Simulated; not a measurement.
# DyCl6BaCs2, PBE +U: a self-consistent calculation at fixed positions

Program: an electronic-structure code (development build), plane waves with its own PAW datasets. The cell is a known structure type with other elements put in, at an estimated volume. It was generated, and needn't be a real material.

## Input

Lengths are in Å, energies in eV and positions fractional. Keys for the starting density, mixing and convergence are left out.

```yaml
crystal:
  lattice:
    - [0.0, 5.46784449, 5.46784449]
    - [5.46784449, 0.0, 5.46784449]
    - [5.46784449, 5.46784449, 0.0]
  atoms:
    - { symbol: Dy, position: [0.0, 0.0, 0.0], spin: 5.0 }
    - { symbol: Cl, position: [0.74954, 0.25046, 0.25046] }
    - { symbol: Cl, position: [0.25046, 0.74954, 0.25046] }
    - { symbol: Cl, position: [0.25046, 0.74954, 0.74954] }
    - { symbol: Cl, position: [0.74954, 0.25046, 0.74954] }
    - { symbol: Cl, position: [0.25046, 0.25046, 0.74954] }
    - { symbol: Cl, position: [0.74954, 0.74954, 0.25046] }
    - { symbol: Ba, position: [0.5, 0.5, 0.5] }
    - { symbol: Cs, position: [0.25, 0.25, 0.25] }
    - { symbol: Cs, position: [0.75, 0.75, 0.75] }
kpoints:
  mp_grid: { grid: [3, 3, 3], shift: [0.0, 0.0, 0.0] }
magnetization:
  spin_polarized: true
scf:
  occupations: { method: methfessel_paxton, width: 0.0294 }
hamiltonian:
  pseudopotentials: { kind: paw }
  xc: pbe
  hubbard:
    projectors: all-electron-ortho-atomic
    sites:
      - { species: Dy, l: f, u_eff: 6.88 }
      - { species: Cl, l: p, u_eff: 0.0 }
    v: [{ species: [Dy, Cl], l: [f, p], v: 0.9, r_cut: 3.287 }]
basis:
  ecutwfc: 420
```

## Result

- Free energy: -34394.0064 eV per cell, -3439.4006 eV per atom (its zero depends on the PAW datasets)
- Energy extrapolated to zero smearing: -34394.0064 eV per cell
- Valence electrons: 90
- k-points at the start of the run: 14 (the crystal's symmetry wasn't imposed)
- Spin: collinear
- Total spin moment of the cell: about 4.0 μB

Electrons near each atom are the smooth valence density's integral over a sphere (radii in Å: Dy 1.40, Cl 1.28, Ba 1.40, Cs 1.40). The spheres may overlap, only waves up to 11 Å⁻¹ are summed, and the values aren't ionic charges. The spin moments are the program's own, from other spheres that don't overlap.

| Atom | Electrons | Spin moment, μB |
|---|---|---|
| Dy 1 | 18.01 | 3.97 |
| Cl 2 | 6.29 | 0.00 |
| Cl 3 | 6.29 | 0.00 |
| Cl 4 | 6.29 | 0.00 |
| Cl 5 | 6.29 | 0.00 |
| Cl 6 | 6.29 | 0.00 |
| Cl 7 | 6.29 | 0.00 |
| Ba 8 | 7.60 | 0.00 |
| Cs 9 | 6.67 | 0.00 |
| Cs 10 | 6.67 | 0.00 |

Long-wave Fourier components of the smooth valence density, as its integral over the cell times exp(-iG·r), in electrons:

| h k l | d, Å | Re | Im |
|---|---|---|---|
| 0 0 1 | 6.314 | 9.91 | 0.00 |
| 0 1 0 | 6.314 | 9.91 | 0.00 |
| 1 0 0 | 6.314 | 9.91 | 0.00 |
| 1 1 1 | 6.314 | 9.91 | 0.00 |
| 0 1 1 | 5.468 | 23.2 | 0.00 |
| 1 0 1 | 5.468 | 23.2 | 0.00 |
| 1 1 0 | 5.468 | 23.2 | 0.00 |
| 0 1 -1 | 3.866 | 19.4 | 0.00 |
| 1 0 -1 | 3.866 | 19.4 | 0.00 |
| 1 1 2 | 3.866 | 19.4 | 0.00 |
| 1 2 1 | 3.866 | 19.4 | 0.00 |
| 1 -1 0 | 3.866 | 19.4 | 0.00 |
| 2 1 1 | 3.866 | 19.4 | 0.00 |
| 0 1 2 | 3.297 | 9.58 | 0.00 |

This state isn't known to be the ground state. An open f shell has many self-consistent states, and a run often ends in a higher one.
